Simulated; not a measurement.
# Mo4S8Al, PBE: a self-consistent calculation at fixed positions

Program: an electronic-structure code (development build), plane waves with its own PAW datasets. The cell matches entry 8104195 of the Crystallography Open Database, at 1.019 times its volume per atom.

## Input

Lengths are in Å, energies in eV and positions fractional. Keys for the starting density, mixing and convergence are left out.

```yaml
crystal:
  lattice:
    - [6.892506, 0.0, 0.0]
    - [3.407212, 5.99145, 0.0]
    - [3.407212, 1.982013, 5.654129]
  atoms:
    - { symbol: Mo, position: [0.399, 0.399, 0.399] }
    - { symbol: S, position: [0.636, 0.636, 0.636] }
    - { symbol: S, position: [0.64, 0.64, 0.097] }
    - { symbol: S, position: [0.097, 0.64, 0.64] }
    - { symbol: S, position: [0.64, 0.097, 0.64] }
    - { symbol: Al, position: [0.0, 0.0, 0.0] }
    - { symbol: S, position: [0.144, 0.144, 0.606] }
    - { symbol: S, position: [0.606, 0.144, 0.144] }
    - { symbol: S, position: [0.144, 0.606, 0.144] }
    - { symbol: S, position: [0.136, 0.136, 0.136] }
    - { symbol: Mo, position: [0.399, 0.399, 0.814] }
    - { symbol: Mo, position: [0.814, 0.399, 0.399] }
    - { symbol: Mo, position: [0.399, 0.814, 0.399] }
kpoints:
  mp_grid: { grid: [3, 3, 3], shift: [0.5, 0.5, 0.5] }
magnetization:
  spin_polarized: false
scf:
  occupations: { method: fermi_dirac }
  lower_state_search: "off"
hamiltonian:
  pseudopotentials: { kind: paw }
  xc: pbe
basis:
  ecutwfc: 420
```

## Result

- Free energy: -27589.0304 eV per cell, -2122.2331 eV per atom (its zero depends on the PAW datasets)
- Energy extrapolated to zero smearing: -27588.9190 eV per cell
- Valence electrons: 107
- k-points at the start of the run: 6
- Spin: not polarised

Electrons near each atom are the smooth valence density's integral over a sphere (radii in Å: Mo 1.40, S 1.32, Al 1.40). The spheres may overlap, only waves up to 11 Å⁻¹ are summed, and the values aren't ionic charges.

| Atom | Electrons |
|---|---|
| Mo 1 | 12.89 |
| S 2 | 5.57 |
| S 3 | 5.52 |
| S 4 | 5.52 |
| S 5 | 5.52 |
| Al 6 | 2.55 |
| S 7 | 5.48 |
| S 8 | 5.48 |
| S 9 | 5.48 |
| S 10 | 5.46 |
| Mo 11 | 12.82 |
| Mo 12 | 12.82 |
| Mo 13 | 12.82 |

Long-wave Fourier components of the smooth valence density, as its integral over the cell times exp(-iG·r), in electrons:

| h k l | d, Å | Re | Im |
|---|---|---|---|
| 0 1 0 | 5.654 | -21.7 | -9.83 |
| 0 0 1 | 5.654 | -21.7 | -9.83 |
| 1 0 0 | 5.654 | -21.7 | -9.83 |
| 1 1 1 | 5.612 | -19.9 | 10.3 |
| 0 1 1 | 4.887 | 9.38 | -0.16 |
| 1 0 1 | 4.887 | 9.38 | -0.16 |
| 1 1 0 | 4.887 | 9.38 | -0.16 |
| 1 -1 0 | 3.466 | 3.62 | 0.00 |
| 0 1 -1 | 3.466 | 3.62 | 0.00 |
| 1 0 -1 | 3.466 | 3.62 | 0.00 |
| 1 2 1 | 3.446 | 3.26 | -1.15 |
| 2 1 1 | 3.446 | 3.26 | -1.15 |
| 1 1 2 | 3.446 | 3.26 | -1.15 |
| 1 -1 1 | 2.955 | 7.81 | 10.5 |

This state isn't known to be the ground state.
